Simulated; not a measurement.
# Ca3NiO, a composed functional: a self-consistent calculation at fixed positions

Program: an electronic-structure code (development build), plane waves with its own PAW datasets. The cell is a known structure type with other elements put in, at an estimated volume. It was generated, and needn't be a real material.

## Input

Lengths are in Å, energies in eV and positions fractional. Keys for the starting density, mixing and convergence are left out.

```yaml
crystal:
  lattice:
    - [4.58362, 0.0, 0.0]
    - [0.0, 4.58362, 0.0]
    - [0.0, 0.0, 4.58362]
  atoms:
    - { symbol: Ca, position: [0.0, 0.5, 0.5] }
    - { symbol: Ca, position: [0.5, 0.0, 0.5] }
    - { symbol: Ca, position: [0.5, 0.5, 0.0] }
    - { symbol: Ni, position: [0.0, 0.0, 0.0], spin: 2.0 }
    - { symbol: O, position: [0.5, 0.5, 0.5] }
kpoints:
  mp_grid: { grid: [4, 4, 4], shift: [0, 0, 0] }
magnetization:
  spin_polarized: true
scf:
  occupations: { method: fermi_dirac }
hamiltonian:
  pseudopotentials: { kind: paw }
  xc:
    exchange: pbe
    correlation: pbe
    exx: { coeff: 0.325, omega: 0.29 }
basis:
  ecutwfc: 420
```

## Result

- Free energy: -11860.6245 eV per cell, -2372.1249 eV per atom (its zero depends on the PAW datasets)
- Energy extrapolated to zero smearing: -11860.5844 eV per cell
- Valence electrons: 54
- k-points at the start of the run: 10
- Spin: collinear
- Total spin moment of the cell: about -0.1 μB

Electrons near each atom are the smooth valence density's integral over a sphere (radii in Å: Ca 1.40, Ni 1.38, O 0.95). The spheres may overlap, only waves up to 11 Å⁻¹ are summed, and the values aren't ionic charges. The spin moments are the program's own, from other spheres that don't overlap.

| Atom | Electrons | Spin moment, μB |
|---|---|---|
| Ca 1 | 8.62 | -0.05 |
| Ca 2 | 8.61 | -0.05 |
| Ca 3 | 8.62 | -0.05 |
| Ni 4 | 17.21 | 0.85 |
| O 5 | 5.80 | -0.01 |

Long-wave Fourier components of the smooth valence density, as its integral over the cell times exp(-iG·r), in electrons:

| h k l | d, Å | Re | Im |
|---|---|---|---|
| 0 0 1 | 4.584 | 3.13 | 0.00 |
| 0 1 0 | 4.584 | 3.11 | 0.00 |
| 1 0 0 | 4.584 | 3.13 | 0.00 |
| 0 1 1 | 3.241 | 12.9 | 0.00 |
| 0 1 -1 | 3.241 | 12.9 | 0.00 |
| 1 0 1 | 3.241 | 12.9 | 0.00 |
| 1 0 -1 | 3.241 | 12.9 | 0.00 |
| 1 1 0 | 3.241 | 12.9 | 0.00 |
| 1 -1 0 | 3.241 | 12.9 | 0.00 |
| 1 1 1 | 2.646 | 23.4 | 0.00 |
| 1 1 -1 | 2.646 | 23.4 | 0.00 |
| 1 -1 1 | 2.646 | 23.4 | 0.00 |
| 1 -1 -1 | 2.646 | 23.4 | 0.00 |
| 0 0 2 | 2.292 | 28.3 | 0.00 |

This state isn't known to be the ground state.
